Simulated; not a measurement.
# La2S2Rb2, PBE: a self-consistent calculation at fixed positions

Program: an electronic-structure code (development build), plane waves with its own PAW datasets. The cell is a known structure type with other elements put in, then strained and with its atoms displaced. It was generated, and needn't be a real material.

## Input

Lengths are in Å, energies in eV and positions fractional. Keys for the starting density, mixing and convergence are left out.

```yaml
crystal:
  lattice:
    - [4.588615, 0.094945, -0.006931]
    - [0.094945, 4.754145, 0.091742]
    - [-0.011366, 0.150449, 8.377349]
  atoms:
    - { symbol: La, position: [0.994512, 0.994837, 0.97335] }
    - { symbol: La, position: [0.511987, 0.524915, 0.030022] }
    - { symbol: S, position: [0.985252, 0.50186, 0.191228] }
    - { symbol: S, position: [0.490111, 0.019224, 0.823487] }
    - { symbol: Rb, position: [0.038608, 0.487292, 0.672136] }
    - { symbol: Rb, position: [0.525043, 0.05055, 0.360325] }
kpoints:
  mp_grid: { grid: [4, 4, 2], shift: [0.5, 0.0, 0.5] }
magnetization:
  spin_polarized: false
scf:
  occupations: { method: fermi_dirac }
  lower_state_search: "off"
hamiltonian:
  pseudopotentials: { kind: paw }
  xc: pbe
basis:
  ecutwfc: 420
```

## Result

- Free energy: -20843.0074 eV per cell, -3473.8346 eV per atom (its zero depends on the PAW datasets)
- Energy extrapolated to zero smearing: -20842.9188 eV per cell
- Valence electrons: 52
- k-points at the start of the run: 16
- Spin: not polarised

Electrons near each atom are the smooth valence density's integral over a sphere (radii in Å: La 1.40, S 1.32, Rb 1.40). The spheres may overlap, only waves up to 11 Å⁻¹ are summed, and the values aren't ionic charges.

| Atom | Electrons |
|---|---|
| La 1 | 8.54 |
| La 2 | 8.53 |
| S 3 | 5.47 |
| S 4 | 5.52 |
| Rb 5 | 7.50 |
| Rb 6 | 7.48 |

Long-wave Fourier components of the smooth valence density, as its integral over the cell times exp(-iG·r), in electrons:

| h k l | d, Å | Re | Im |
|---|---|---|---|
| 0 0 1 | 8.373 | 14.5 | 0.48 |
| 0 1 0 | 4.749 | -0.24 | -1.62 |
| 1 0 0 | 4.586 | -0.10 | 0.39 |
| 0 1 1 | 4.199 | -0.70 | 2.68 |
| 0 0 2 | 4.186 | 2.19 | 1.16 |
| 0 1 -1 | 4.066 | -0.02 | 2.00 |
| 1 0 -1 | 4.029 | -1.78 | -3.28 |
| 1 0 1 | 4.015 | 3.15 | 4.79 |
| 1 1 0 | 3.368 | -5.99 | 2.06 |
| 1 -1 0 | 3.234 | -5.95 | 0.18 |
| 0 1 2 | 3.200 | 3.81 | 16.7 |
| 1 1 1 | 3.151 | 11.0 | -3.16 |
| 1 1 -1 | 3.099 | 10.2 | -1.54 |
| 1 0 -2 | 3.098 | -0.71 | 9.49 |

This state isn't known to be the ground state.
